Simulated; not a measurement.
# I2NC5H3, PBE: a self-consistent calculation at fixed positions

Program: an electronic-structure code (development build), plane waves with its own PAW datasets. The cell is a slab in vacuum. It was generated, and needn't be a real material.

## Input

Lengths are in Å, energies in eV and positions fractional. Keys for the starting density, mixing and convergence are left out.

```yaml
crystal:
  lattice:
    - [9.188833, 0.0, 0.0]
    - [2.065728, 5.841983, 0.0]
    - [0.0, 0.0, 16.56980951]
  atoms:
    - { symbol: I, position: [0.652996, 0.264188, 0.50313391] }
    - { symbol: I, position: [0.356113, 0.961206, 0.50108173] }
    - { symbol: "N", position: [0.994866, 0.04632, 0.49329741] }
    - { symbol: C, position: [0.868616, 0.991114, 0.50134414] }
    - { symbol: C, position: [0.137864, 0.837691, 0.48971607] }
    - { symbol: C, position: [0.830744, 0.788875, 0.50188885] }
    - { symbol: C, position: [0.146094, 0.631311, 0.49238896] }
    - { symbol: H, position: [0.741178, 0.757569, 0.49444384] }
    - { symbol: H, position: [0.252183, 0.49214, 0.49851742] }
    - { symbol: C, position: [0.009888, 0.588043, 0.48690835] }
    - { symbol: H, position: [0.002267, 0.424193, 0.51309165] }
kpoints:
  mp_grid: { grid: [2, 3, 1], shift: [0.5, 0.0, 0.0] }
magnetization:
  spin_polarized: false
scf:
  occupations: { method: fermi_dirac }
hamiltonian:
  pseudopotentials: { kind: paw }
  xc: pbe
basis:
  ecutwfc: 420
efield:
  axis: 3
  dipole_correction: true
```

## Result

- Free energy: -16706.3947 eV per cell, -1518.7632 eV per atom (its zero depends on the PAW datasets)
- Energy extrapolated to zero smearing: -16706.3947 eV per cell
- Valence electrons: 62
- k-points at the start of the run: 3
- Spin: not polarised

Electrons near each atom are the smooth valence density's integral over a sphere (radii in Å: I 1.40, N 1.02, C 1.06, H 0.66). The spheres may overlap, only waves up to 11 Å⁻¹ are summed, and the values aren't ionic charges.

| Atom | Electrons |
|---|---|
| I 1 | 15.14 |
| I 2 | 15.00 |
| N 3 | 5.25 |
| C 4 | 4.62 |
| C 5 | 4.40 |
| C 6 | 4.42 |
| C 7 | 5.04 |
| H 8 | 1.11 |
| H 9 | 0.88 |
| C 10 | 4.25 |
| H 11 | 0.81 |

Long-wave Fourier components of the smooth valence density, as its integral over the cell times exp(-iG·r), in electrons:

| h k l | d, Å | Re | Im |
|---|---|---|---|
| 0 0 1 | 16.570 | -60.7 | -0.42 |
| 1 0 0 | 8.663 | -0.49 | 0.66 |
| 0 0 2 | 8.285 | 57.1 | 0.79 |
| 1 0 1 | 7.677 | -0.08 | -1.54 |
| 1 0 -1 | 7.677 | 0.99 | 0.23 |
| 1 0 2 | 5.988 | 0.61 | 2.30 |
| 1 0 -2 | 5.988 | -1.39 | -1.04 |
| 0 1 0 | 5.842 | 16.2 | -1.19 |
| 1 1 0 | 5.827 | 10.0 | 3.97 |
| 0 0 3 | 5.523 | -51.8 | -1.09 |
| 0 1 1 | 5.510 | -15.3 | 1.28 |
| 0 1 -1 | 5.510 | -16.6 | 1.07 |
| 1 1 1 | 5.497 | -9.63 | -3.92 |
| 1 1 -1 | 5.497 | -10.1 | -3.87 |

This state isn't known to be the ground state.
